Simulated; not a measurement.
# K2O4Cr2, PBE +U: a self-consistent calculation at fixed positions

Program: an electronic-structure code (development build), plane waves with its own PAW datasets. The cell is a known structure type with other elements put in, at an estimated volume. It was generated, and needn't be a real material.

## Input

Lengths are in Å, energies in eV and positions fractional. Keys for the starting density, mixing and convergence are left out.

```yaml
crystal:
  lattice:
    - [3.47752866, 0.0, 0.0]
    - [-1.73876433, 3.01162759, 0.0]
    - [0.0, -4.01549678, 13.33282576]
  atoms:
    - { symbol: K, position: [0.0, 0.0, 0.0] }
    - { symbol: K, position: [0.0, 0.0, 0.5] }
    - { symbol: O, position: [0.10792, 0.21584, 0.16188] }
    - { symbol: O, position: [0.10792, 0.21584, 0.66188] }
    - { symbol: O, position: [0.89208, 0.78416, 0.33812] }
    - { symbol: O, position: [0.89208, 0.78416, 0.83812] }
    - { symbol: Cr, position: [0.5, 0.0, 0.25] }
    - { symbol: Cr, position: [0.5, 0.0, 0.75] }
kpoints:
  mp_grid: { grid: [6, 6, 2], shift: [0.0, 0.0, 0.0] }
magnetization:
  spin_polarized: true
scf:
  occupations: { method: fermi_dirac, width: 0.1373 }
hamiltonian:
  pseudopotentials: { kind: paw }
  xc: pbe
  hubbard:
    projectors: all-electron-ortho-atomic
    sites:
      - { species: Cr, l: d, u_eff: 4.91 }
      - { species: O, l: p, u_eff: 1.34 }
    v: [{ species: [Cr, O], l: [d, p], v: 0.72, r_cut: 2.791 }]
basis:
  ecutwfc: 420
```

## Result

- Free energy: -12092.7540 eV per cell, -1511.5942 eV per atom (its zero depends on the PAW datasets)
- Energy extrapolated to zero smearing: -12092.7520 eV per cell
- Valence electrons: 70
- k-points at the start of the run: 40 (the crystal's symmetry wasn't imposed)
- Spin: collinear
- Total spin moment of the cell: about 6.0 μB

Electrons near each atom are the smooth valence density's integral over a sphere (radii in Å: K 1.40, O 0.95, Cr 1.40). The spheres may overlap, only waves up to 11 Å⁻¹ are summed, and the values aren't ionic charges. The spin moments are the program's own, from other spheres that don't overlap.

| Atom | Electrons | Spin moment, μB |
|---|---|---|
| K 1 | 8.14 | -0.01 |
| K 2 | 8.14 | -0.01 |
| O 3 | 5.56 | -0.27 |
| O 4 | 5.56 | -0.27 |
| O 5 | 5.56 | -0.27 |
| O 6 | 5.56 | -0.27 |
| Cr 7 | 12.62 | 3.09 |
| Cr 8 | 12.62 | 3.09 |

Long-wave Fourier components of the smooth valence density, as its integral over the cell times exp(-iG·r), in electrons:

| h k l | d, Å | Re | Im |
|---|---|---|---|
| 0 0 2 | 6.666 | -20.3 | 0.00 |
| 0 0 4 | 3.333 | 18.6 | 0.00 |
| 1 0 0 | 2.978 | 5.98 | 0.00 |
| 1 -1 0 | 2.978 | 5.98 | 0.00 |
| 0 1 -2 | 2.978 | 5.98 | 0.00 |
| 0 1 0 | 2.884 | 31.6 | 0.00 |
| 1 0 -2 | 2.884 | 31.6 | 0.00 |
| 1 -1 2 | 2.884 | 31.6 | 0.00 |
| 1 0 2 | 2.580 | 10.8 | 0.00 |
| 1 -1 -2 | 2.580 | 10.8 | 0.00 |
| 0 1 -4 | 2.580 | 10.8 | 0.00 |
| 0 1 2 | 2.406 | -22.3 | 0.00 |
| 1 0 -4 | 2.406 | -22.3 | 0.00 |
| 1 -1 4 | 2.406 | -22.3 | 0.00 |

This state isn't known to be the ground state.
